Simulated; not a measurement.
# Hf2Ge2Te8, r2SCAN: a self-consistent calculation at fixed positions

Program: an electronic-structure code (development build), plane waves with its own PAW datasets. The cell is strained, with displaced atoms. It was generated, and needn't be a real material.

## Input

Lengths are in Å, energies in eV and positions fractional. Keys for the starting density, mixing and convergence are left out.

```yaml
crystal:
  lattice:
    - [4.087264, -0.000729, -2.4e-05]
    - [2.045093, -8.191593, -0.000469]
    - [6.6e-05, -0.000629, -11.268491]
  atoms:
    - { symbol: Hf, position: [0.63762, 0.696792, 0.770689] }
    - { symbol: Hf, position: [0.341145, 0.304421, 0.271493] }
    - { symbol: Ge, position: [0.231553, 0.542407, 0.456123] }
    - { symbol: Ge, position: [0.777617, 0.455737, 0.960305] }
    - { symbol: Te, position: [0.00528, 0.966961, 0.745974] }
    - { symbol: Te, position: [0.991106, 0.030637, 0.24037] }
    - { symbol: Te, position: [0.093123, 0.801197, 0.960437] }
    - { symbol: Te, position: [0.878979, 0.202423, 0.460474] }
    - { symbol: Te, position: [0.276689, 0.44378, 0.695516] }
    - { symbol: Te, position: [0.726948, 0.558906, 0.197065] }
    - { symbol: Te, position: [0.376452, 0.22666, 0.000399] }
    - { symbol: Te, position: [0.614151, 0.764424, 0.496751] }
kpoints:
  mp_grid: { grid: [5, 3, 2], shift: [0.5, 0.0, 0.5] }
magnetization:
  spin_polarized: false
scf:
  occupations: { method: cold, width: 0.0178 }
  lower_state_search: "off"
hamiltonian:
  pseudopotentials: { kind: paw }
  xc: r2scan
basis:
  ecutwfc: 500
```

## Result

- Free energy: -96036.4574 eV per cell, -8003.0381 eV per atom (its zero depends on the PAW datasets)
- Energy extrapolated to zero smearing: -96036.4574 eV per cell
- Valence electrons: 208
- k-points at the start of the run: 15
- Spin: not polarised

Electrons near each atom are the smooth valence density's integral over a sphere (radii in Å: Hf 1.40, Ge 1.40, Te 1.40). The spheres may overlap, only waves up to 11 Å⁻¹ are summed, and the values aren't ionic charges.

| Atom | Electrons |
|---|---|
| Hf 1 | 23.71 |
| Hf 2 | 23.72 |
| Ge 3 | 12.73 |
| Ge 4 | 12.69 |
| Te 5 | 14.08 |
| Te 6 | 14.05 |
| Te 7 | 14.06 |
| Te 8 | 14.05 |
| Te 9 | 14.11 |
| Te 10 | 14.11 |
| Te 11 | 14.06 |
| Te 12 | 14.08 |

Long-wave Fourier components of the smooth valence density, as the integral over the cell of the density times exp(-iG·r), in electrons:

| h k l | d, Å | Re | Im |
|---|---|---|---|
| 0 0 1 | 11.268 | 0.36 | -0.70 |
| 0 1 0 | 8.191 | -27.7 | 0.35 |
| 0 1 1 | 6.626 | -42.9 | 0.72 |
| 0 1 -1 | 6.625 | 46.3 | -0.20 |
| 0 0 2 | 5.634 | -19.9 | 18.4 |
| 0 1 2 | 4.642 | -2.62 | 0.52 |
| 0 1 -2 | 4.642 | -1.58 | -1.96 |
| 0 2 0 | 4.096 | -15.4 | -0.34 |
| 1 1 0 | 3.966 | -0.35 | -0.52 |
| 1 0 0 | 3.965 | -0.66 | -0.34 |
| 0 2 1 | 3.849 | -3.50 | 9.52 |
| 0 2 -1 | 3.849 | 5.03 | 9.63 |
| 0 0 3 | 3.756 | -0.10 | -1.35 |
| 1 1 1 | 3.741 | 8.97 | -3.82 |

This state isn't known to be the ground state.
